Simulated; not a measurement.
# Dy4Co4Si4, r2SCAN: a self-consistent calculation at fixed positions

Program: an electronic-structure code (development build), plane waves with its own PAW datasets. The cell is strained, with displaced atoms. It was generated, and needn't be a real material.

## Input

Lengths are in Å, energies in eV and positions fractional. Keys for the starting density, mixing and convergence are left out.

```yaml
crystal:
  lattice:
    - [6.883429, 0.024887, -0.007114]
    - [0.015071, 4.152296, -0.008363]
    - [-0.007342, -0.014253, 7.073237]
  atoms:
    - { symbol: Dy, position: [0.978937, 0.236024, 0.688222] }
    - { symbol: Dy, position: [0.509473, 0.747943, 0.190657] }
    - { symbol: Dy, position: [0.486737, 0.256839, 0.805331] }
    - { symbol: Dy, position: [0.017213, 0.762308, 0.307417] }
    - { symbol: Co, position: [0.146844, 0.239883, 0.062966] }
    - { symbol: Co, position: [0.351668, 0.757567, 0.569763] }
    - { symbol: Co, position: [0.672731, 0.269182, 0.435521] }
    - { symbol: Co, position: [0.856855, 0.727032, 0.939295] }
    - { symbol: Si, position: [0.300719, 0.241286, 0.406087] }
    - { symbol: Si, position: [0.206268, 0.759036, 0.897941] }
    - { symbol: Si, position: [0.790173, 0.255056, 0.106462] }
    - { symbol: Si, position: [0.700786, 0.756528, 0.610531] }
kpoints:
  mp_grid: { grid: [3, 4, 3], shift: [0.5, 0.0, 0.0] }
magnetization:
  spin_polarized: false
scf:
  occupations: { method: fermi_dirac }
hamiltonian:
  pseudopotentials: { kind: paw }
  xc: r2scan
basis:
  ecutwfc: 500
```

## Result

- Free energy: -65542.8491 eV per cell, -5461.9041 eV per atom (its zero depends on the PAW datasets)
- Energy extrapolated to zero smearing: -65542.2440 eV per cell
- Valence electrons: 164
- k-points at the start of the run: 19
- Spin: not polarised

Electrons near each atom are the smooth valence density's integral over a sphere (radii in Å: Dy 1.40, Co 1.39, Si 1.40). The spheres may overlap, only waves up to 11 Å⁻¹ are summed, and the values aren't ionic charges.

| Atom | Electrons |
|---|---|
| Dy 1 | 17.96 |
| Dy 2 | 17.93 |
| Dy 3 | 17.96 |
| Dy 4 | 17.94 |
| Co 5 | 16.81 |
| Co 6 | 16.90 |
| Co 7 | 16.85 |
| Co 8 | 16.85 |
| Si 9 | 3.53 |
| Si 10 | 3.58 |
| Si 11 | 3.59 |
| Si 12 | 3.58 |

Long-wave Fourier components of the smooth valence density, as its integral over the cell times exp(-iG·r), in electrons:

| h k l | d, Å | Re | Im |
|---|---|---|---|
| 0 0 1 | 7.073 | -0.10 | 0.46 |
| 1 0 0 | 6.883 | 2.14 | 1.11 |
| 1 0 -1 | 4.938 | 10.7 | -0.19 |
| 1 0 1 | 4.928 | 10.7 | -3.06 |
| 0 1 0 | 4.152 | -0.28 | -0.03 |
| 0 1 -1 | 3.587 | -28.5 | 1.25 |
| 0 1 1 | 3.575 | 25.8 | 0.57 |
| 1 1 0 | 3.567 | 5.66 | -5.93 |
| 1 -1 0 | 3.544 | -0.18 | -2.76 |
| 0 0 2 | 3.537 | -2.43 | -2.10 |
| 2 0 0 | 3.442 | 30.5 | 3.24 |
| 1 1 -1 | 3.191 | -37.4 | 1.93 |
| 1 1 1 | 3.179 | -39.3 | 0.78 |
| 1 -1 1 | 3.172 | 35.6 | -2.59 |

This state isn't known to be the ground state.
